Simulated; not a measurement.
# Ca2C2O6, PBE: a self-consistent calculation at fixed positions

Program: an electronic-structure code (development build), plane waves with its own PAW datasets. The cell is strained, with displaced atoms. It was generated, and needn't be a real material.

## Input

Lengths are in Å, energies in eV and positions fractional. Keys for the starting density, mixing and convergence are left out.

```yaml
crystal:
  lattice:
    - [4.957139, -0.029609, 0.03491]
    - [-2.504212, 4.374793, -0.016649]
    - [-2.447313, 1.469192, 5.472791]
  atoms:
    - { symbol: Ca, position: [0.974178, 0.98192, 0.993738] }
    - { symbol: Ca, position: [0.494423, 0.530393, 0.48661] }
    - { symbol: C, position: [0.223491, 0.763916, 0.732304] }
    - { symbol: C, position: [0.749178, 0.251014, 0.252897] }
    - { symbol: O, position: [0.485313, 0.73776, 0.753533] }
    - { symbol: O, position: [0.249867, 0.001589, 0.740767] }
    - { symbol: O, position: [0.019264, 0.522044, 0.749341] }
    - { symbol: O, position: [0.496638, 0.260956, 0.261006] }
    - { symbol: O, position: [0.737773, 0.005322, 0.244026] }
    - { symbol: O, position: [0.001991, 0.509853, 0.248059] }
kpoints:
  mp_grid: { grid: [4, 4, 4], shift: [0.5, 0.0, 0.0] }
magnetization:
  spin_polarized: false
scf:
  occupations: { method: fermi_dirac }
  lower_state_search: "off"
hamiltonian:
  pseudopotentials: { kind: paw }
  xc: pbe
basis:
  ecutwfc: 420
```

## Result

- Free energy: -7545.7088 eV per cell, -754.5709 eV per atom (its zero depends on the PAW datasets)
- Energy extrapolated to zero smearing: -7545.7088 eV per cell
- Valence electrons: 64
- k-points at the start of the run: 32
- Spin: not polarised

Electrons near each atom are the smooth valence density's integral over a sphere (radii in Å: Ca 1.40, C 1.06, O 0.95). The spheres may overlap, only waves up to 11 Å⁻¹ are summed, and the values aren't ionic charges.

| Atom | Electrons |
|---|---|
| Ca 1 | 8.53 |
| Ca 2 | 8.61 |
| C 3 | 7.25 |
| C 4 | 6.19 |
| O 5 | 5.99 |
| O 6 | 6.20 |
| O 7 | 6.27 |
| O 8 | 5.96 |
| O 9 | 6.08 |
| O 10 | 6.02 |

Long-wave Fourier components of the smooth valence density, as the integral over the cell of the density times exp(-iG·r), in electrons:

| h k l | d, Å | Re | Im |
|---|---|---|---|
| 0 0 1 | 5.490 | -0.73 | -0.30 |
| 0 1 0 | 4.214 | -0.46 | 3.01 |
| 1 -1 -1 | 4.176 | -0.07 | -0.05 |
| 1 0 0 | 4.162 | -0.19 | -0.40 |
| 0 1 1 | 3.854 | -2.54 | 0.79 |
| 1 -1 0 | 3.853 | -1.95 | 0.86 |
| 1 0 -1 | 3.783 | -2.38 | 0.45 |
| 0 1 -1 | 2.993 | 24.3 | -1.06 |
| 1 0 1 | 2.989 | 25.0 | 3.04 |
| 1 -1 -2 | 2.966 | 24.0 | 0.33 |
| 0 0 2 | 2.745 | -18.8 | 0.76 |
| 1 -1 1 | 2.637 | 0.65 | -0.20 |
| 0 1 2 | 2.629 | 1.17 | -0.36 |
| 1 0 -2 | 2.596 | 0.55 | 2.98 |

This state isn't known to be the ground state.
